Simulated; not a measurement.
# BiRb2NaF5, PBE: a self-consistent calculation at fixed positions

Program: an electronic-structure code (development build), plane waves with its own PAW datasets. The cell is a crystal's, with a point defect. It was generated, and needn't be a real material.

## Input

Lengths are in Å, energies in eV and positions fractional. Keys for the starting density, mixing and convergence are left out.

```yaml
crystal:
  lattice:
    - [-0.013575, 4.334919, 4.390254]
    - [4.394765, 0.006851, 4.369829]
    - [4.543027, 4.462756, -0.141411]
  atoms:
    - { symbol: Bi, position: [0.986931, 0.012159, 0.012305] }
    - { symbol: Rb, position: [0.216466, 0.248814, 0.26656] }
    - { symbol: Rb, position: [0.758016, 0.759294, 0.745512] }
    - { symbol: Na, position: [0.491439, 0.513433, 0.484357] }
    - { symbol: F, position: [0.740627, 0.244539, 0.237827] }
    - { symbol: F, position: [0.241434, 0.752366, 0.240823] }
    - { symbol: F, position: [0.239734, 0.762132, 0.758343] }
    - { symbol: F, position: [0.235221, 0.241814, 0.76322] }
    - { symbol: F, position: [0.755372, 0.762793, 0.234414] }
kpoints:
  mp_grid: { grid: [4, 4, 4], shift: [0.0, 0.5, 0.5] }
magnetization:
  spin_polarized: false
scf:
  occupations: { method: fermi_dirac }
  lower_state_search: "off"
hamiltonian:
  pseudopotentials: { kind: paw }
  xc: pbe
basis:
  ecutwfc: 420
```

## Result

- Free energy: -24465.7333 eV per cell, -2718.4148 eV per atom (its zero depends on the PAW datasets)
- Energy extrapolated to zero smearing: -24465.6852 eV per cell
- Valence electrons: 77
- k-points at the start of the run: 32
- Spin: not polarised

Electrons near each atom are the smooth valence density's integral over a sphere (radii in Å: Bi 1.40, Rb 1.40, Na 1.40, F 0.96). The spheres may overlap, only waves up to 11 Å⁻¹ are summed, and the values aren't ionic charges.

| Atom | Electrons |
|---|---|
| Bi 1 | 12.98 |
| Rb 2 | 7.46 |
| Rb 3 | 7.46 |
| Na 4 | 8.41 |
| F 5 | 6.75 |
| F 6 | 6.72 |
| F 7 | 6.70 |
| F 8 | 6.72 |
| F 9 | 6.72 |

Long-wave Fourier components of the smooth valence density, as its integral over the cell times exp(-iG·r), in electrons:

| h k l | d, Å | Re | Im |
|---|---|---|---|
| 0 0 1 | 5.288 | 5.31 | -8.02 |
| 1 0 0 | 5.088 | 6.49 | -5.81 |
| 1 1 1 | 5.069 | 4.99 | -7.62 |
| 0 1 0 | 5.059 | 5.70 | 6.24 |
| 0 1 1 | 4.472 | 12.7 | -0.46 |
| 1 1 0 | 4.447 | 12.9 | -0.24 |
| 1 0 1 | 4.393 | 25.1 | 1.49 |
| 1 0 -1 | 3.211 | 7.02 | 1.24 |
| 1 1 2 | 3.181 | 18.4 | -1.45 |
| 0 1 -1 | 3.168 | 18.3 | -0.94 |
| 1 2 1 | 3.099 | 6.81 | -1.37 |
| 1 -1 0 | 3.088 | 17.6 | 2.38 |
| 2 1 1 | 3.085 | 17.5 | 1.65 |
| 0 1 2 | 2.748 | 1.20 | -7.61 |

This state isn't known to be the ground state.
